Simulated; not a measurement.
# SeBeO4, a composed functional: a self-consistent calculation at fixed positions

Program: an electronic-structure code (development build), plane waves with its own PAW datasets. The cell is a known structure type with other elements put in, at an estimated volume, with no exact symmetry. It was generated, and needn't be a real material.

## Input

Lengths are in Å, energies in eV and positions fractional. Keys for the starting density, mixing and convergence are left out.

```yaml
crystal:
  lattice:
    - [0.00357509, 4.56871707, -0.0020328]
    - [4.56604822, 0.00357509, -0.00088131]
    - [2.28548859, 2.28770782, -3.50656335]
  atoms:
    - { symbol: Se, position: [0.972101, 0.006439, 0.014232] }
    - { symbol: Be, position: [0.750407, 0.267285, 0.521636] }
    - { symbol: O, position: [0.345681, 0.991236, 0.756919] }
    - { symbol: O, position: [0.006577, 0.112492, 0.289527] }
    - { symbol: O, position: [0.891203, 0.241601, 0.748349] }
    - { symbol: O, position: [0.738186, 0.634035, 0.261016] }
kpoints:
  mp_grid: { grid: [5, 5, 5], shift: [0.5, 0.5, 0.0] }
magnetization:
  spin_polarized: false
scf:
  occupations: { method: fermi_dirac }
  lower_state_search: "off"
hamiltonian:
  pseudopotentials: { kind: paw }
  xc: { exchange: r2scan, correlation: pbesol }
basis:
  ecutwfc: 500
```

## Result

- Free energy: -7853.5149 eV per cell, -1308.9191 eV per atom (its zero depends on the PAW datasets)
- Energy extrapolated to zero smearing: -7853.5149 eV per cell
- Valence electrons: 42
- k-points at the start of the run: 63
- Spin: not polarised

Electrons near each atom are the smooth valence density's integral over a sphere (radii in Å: Se 1.40, Be 1.31, O 0.95). The spheres may overlap, only waves up to 11 Å⁻¹ are summed, and the values aren't ionic charges.

| Atom | Electrons |
|---|---|
| Se 1 | 20.18 |
| Be 2 | 5.21 |
| O 3 | 6.01 |
| O 4 | 5.90 |
| O 5 | 6.39 |
| O 6 | 6.16 |

Long-wave Fourier components of the smooth valence density, as its integral over the cell times exp(-iG·r), in electrons:

| h k l | d, Å | Re | Im |
|---|---|---|---|
| 1 0 1 | 3.829 | 16.2 | -3.80 |
| 0 1 1 | 3.827 | 16.8 | 4.84 |
| 1 0 0 | 3.826 | 17.4 | 6.64 |
| 0 1 0 | 3.825 | 17.6 | -5.50 |
| 0 0 1 | 3.505 | 9.31 | -0.75 |
| 1 1 1 | 3.232 | 10.6 | 2.15 |
| 1 -1 0 | 3.227 | 11.9 | 2.35 |
| 1 1 2 | 2.377 | 10.5 | 11.3 |
| 1 1 0 | 2.375 | 9.83 | -10.2 |
| 1 -1 1 | 2.374 | 7.92 | -9.89 |
| 1 -1 -1 | 2.374 | 7.87 | 12.6 |
| 2 0 1 | 2.284 | 0.21 | 1.95 |
| 0 2 1 | 2.283 | 1.87 | -0.58 |
| 1 0 2 | 2.081 | 4.57 | -1.24 |

This state isn't known to be the ground state.
